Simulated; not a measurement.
# S2Eu2Cl2, a composed functional: a self-consistent calculation at fixed positions

Program: an electronic-structure code (development build), plane waves with its own PAW datasets. The cell is a known structure type with other elements put in, at an estimated volume. It was generated, and needn't be a real material.

## Input

Lengths are in Å, energies in eV and positions fractional. Keys for the starting density, mixing and convergence are left out.

```yaml
crystal:
  lattice:
    - [4.236731, 0.0, 0.0]
    - [0.0, 4.236731, 0.0]
    - [0.0, 0.0, 7.154546]
  atoms:
    - { symbol: S, position: [0.0, 0.0, 0.0] }
    - { symbol: S, position: [0.5, 0.5, 0.0] }
    - { symbol: Eu, position: [0.0, 0.5, 0.17] }
    - { symbol: Eu, position: [0.5, 0.0, 0.83] }
    - { symbol: Cl, position: [0.0, 0.5, 0.63] }
    - { symbol: Cl, position: [0.5, 0.0, 0.37] }
kpoints:
  mp_grid: { grid: [4, 4, 3], shift: [0.5, 0.5, 0.0] }
magnetization:
  spin_polarized: false
scf:
  occupations: { method: cold, width: 0.0104 }
  lower_state_search: "off"
hamiltonian:
  pseudopotentials: { kind: paw }
  xc: { exchange: { pbe: 0.87, rpw86: 0.13 }, correlation: vwn5 }
basis:
  ecutwfc: 420
```

## Result

- Free energy: -21732.1998 eV per cell, -3622.0333 eV per atom (its zero depends on the PAW datasets)
- Energy extrapolated to zero smearing: -21732.1995 eV per cell
- Valence electrons: 60
- k-points at the start of the run: 6
- Spin: not polarised

Electrons near each atom are the smooth valence density's integral over a sphere (radii in Å: S 1.32, Eu 1.40, Cl 1.28). The spheres may overlap, only waves up to 11 Å⁻¹ are summed, and the values aren't ionic charges.

| Atom | Electrons |
|---|---|
| S 1 | 5.88 |
| S 2 | 5.88 |
| Eu 3 | 15.11 |
| Eu 4 | 15.11 |
| Cl 5 | 6.23 |
| Cl 6 | 6.23 |

Long-wave Fourier components of the smooth valence density, as its integral over the cell times exp(-iG·r), in electrons:

| h k l | d, Å | Re | Im |
|---|---|---|---|
| 0 0 1 | 7.154 | 16.3 | 0.00 |
| 0 1 1 | 3.646 | 0.00 | 13.1 |
| 0 1 -1 | 3.646 | 0.00 | -13.1 |
| 1 0 1 | 3.646 | 0.00 | -13.1 |
| 1 0 -1 | 3.646 | 0.00 | 13.1 |
| 0 0 2 | 3.577 | -5.24 | 0.00 |
| 1 1 0 | 2.996 | -20.8 | 0.00 |
| 1 -1 0 | 2.996 | -20.8 | 0.00 |
| 1 1 1 | 2.763 | 0.42 | 0.00 |
| 1 1 -1 | 2.763 | 0.42 | 0.00 |
| 1 -1 1 | 2.763 | 0.42 | 0.00 |
| 1 -1 -1 | 2.763 | 0.42 | 0.00 |
| 0 1 2 | 2.733 | 0.00 | 21.2 |
| 0 1 -2 | 2.733 | 0.00 | -21.2 |

A later search on this cell and these settings reached a state 30 meV per atom lower, so the state above isn't the ground state.
